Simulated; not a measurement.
# Hf6Si6Ni4, PBE: a self-consistent calculation at fixed positions

Program: an electronic-structure code (development build), plane waves with its own PAW datasets. The cell is strained, with displaced atoms. It was generated, and needn't be a real material.

## Input

Lengths are in Å, energies in eV and positions fractional. Keys for the starting density, mixing and convergence are left out.

```yaml
crystal:
  lattice:
    - [3.760044, -0.026973, -0.158377]
    - [1.914741, -4.736128, -0.064369]
    - [0.537554, 0.039078, -12.988341]
  atoms:
    - { symbol: Hf, position: [0.119085, 0.748758, 0.754302] }
    - { symbol: Hf, position: [0.885923, 0.237841, 0.2509] }
    - { symbol: Si, position: [0.872851, 0.294375, 0.745014] }
    - { symbol: Si, position: [0.174694, 0.661769, 0.254493] }
    - { symbol: Si, position: [0.125024, 0.728657, 0.965923] }
    - { symbol: Si, position: [0.932082, 0.21748, 0.462994] }
    - { symbol: Si, position: [0.89354, 0.187307, 0.038021] }
    - { symbol: Si, position: [0.1316, 0.766467, 0.529366] }
    - { symbol: Ni, position: [0.750902, 0.567287, 0.916078] }
    - { symbol: Ni, position: [0.266607, 0.41055, 0.425707] }
    - { symbol: Ni, position: [0.289281, 0.445375, 0.075769] }
    - { symbol: Ni, position: [0.697551, 0.545607, 0.590557] }
    - { symbol: Hf, position: [0.442974, 0.137017, 0.883417] }
    - { symbol: Hf, position: [0.564636, 0.818863, 0.384435] }
    - { symbol: Hf, position: [0.54565, 0.882012, 0.128345] }
    - { symbol: Hf, position: [0.424254, 0.174549, 0.614452] }
kpoints:
  mp_grid: { grid: [5, 4, 2], shift: [0.0, 0.5, 0.5] }
magnetization:
  spin_polarized: false
scf:
  occupations: { method: fermi_dirac }
  lower_state_search: "off"
hamiltonian:
  pseudopotentials: { kind: paw }
  xc: pbe
basis:
  ecutwfc: 420
```

## Result

- Free energy: -121511.1114 eV per cell, -7594.4445 eV per atom (its zero depends on the PAW datasets)
- Energy extrapolated to zero smearing: -121510.9855 eV per cell
- Valence electrons: 252
- k-points at the start of the run: 20
- Spin: not polarised

Electrons near each atom are the smooth valence density's integral over a sphere (radii in Å: Hf 1.40, Si 1.40, Ni 1.38). The spheres may overlap, only waves up to 11 Å⁻¹ are summed, and the values aren't ionic charges.

| Atom | Electrons |
|---|---|
| Hf 1 | 24.09 |
| Hf 2 | 24.13 |
| Si 3 | 3.94 |
| Si 4 | 3.84 |
| Si 5 | 4.69 |
| Si 6 | 4.66 |
| Si 7 | 4.08 |
| Si 8 | 4.20 |
| Ni 9 | 18.36 |
| Ni 10 | 18.57 |
| Ni 11 | 18.38 |
| Ni 12 | 18.36 |
| Hf 13 | 24.16 |
| Hf 14 | 24.28 |
| Hf 15 | 24.21 |
| Hf 16 | 24.30 |

Long-wave Fourier components of the smooth valence density, as the integral over the cell of the density times exp(-iG·r), in electrons:

| h k l | d, Å | Re | Im |
|---|---|---|---|
| 0 0 1 | 12.954 | -1.03 | 0.61 |
| 0 0 2 | 6.477 | 0.48 | 0.77 |
| 0 1 0 | 4.722 | -8.18 | -4.24 |
| 0 1 -1 | 4.447 | 11.7 | 8.93 |
| 0 1 1 | 4.427 | 0.54 | -2.50 |
| 0 0 3 | 4.318 | -4.02 | 3.29 |
| 0 1 -2 | 3.829 | -17.2 | -4.41 |
| 0 1 2 | 3.803 | -32.1 | -5.14 |
| 1 1 0 | 3.503 | -44.2 | -0.26 |
| 1 0 0 | 3.468 | -45.1 | -4.20 |
| 1 1 1 | 3.448 | -29.3 | 5.90 |
| 1 0 1 | 3.418 | 17.1 | 2.37 |
| 1 1 -1 | 3.319 | 22.9 | 5.05 |
| 1 0 -1 | 3.285 | -12.2 | -0.27 |

This state isn't known to be the ground state. Spin polarisation was switched off, and a magnetic state may lie much lower.
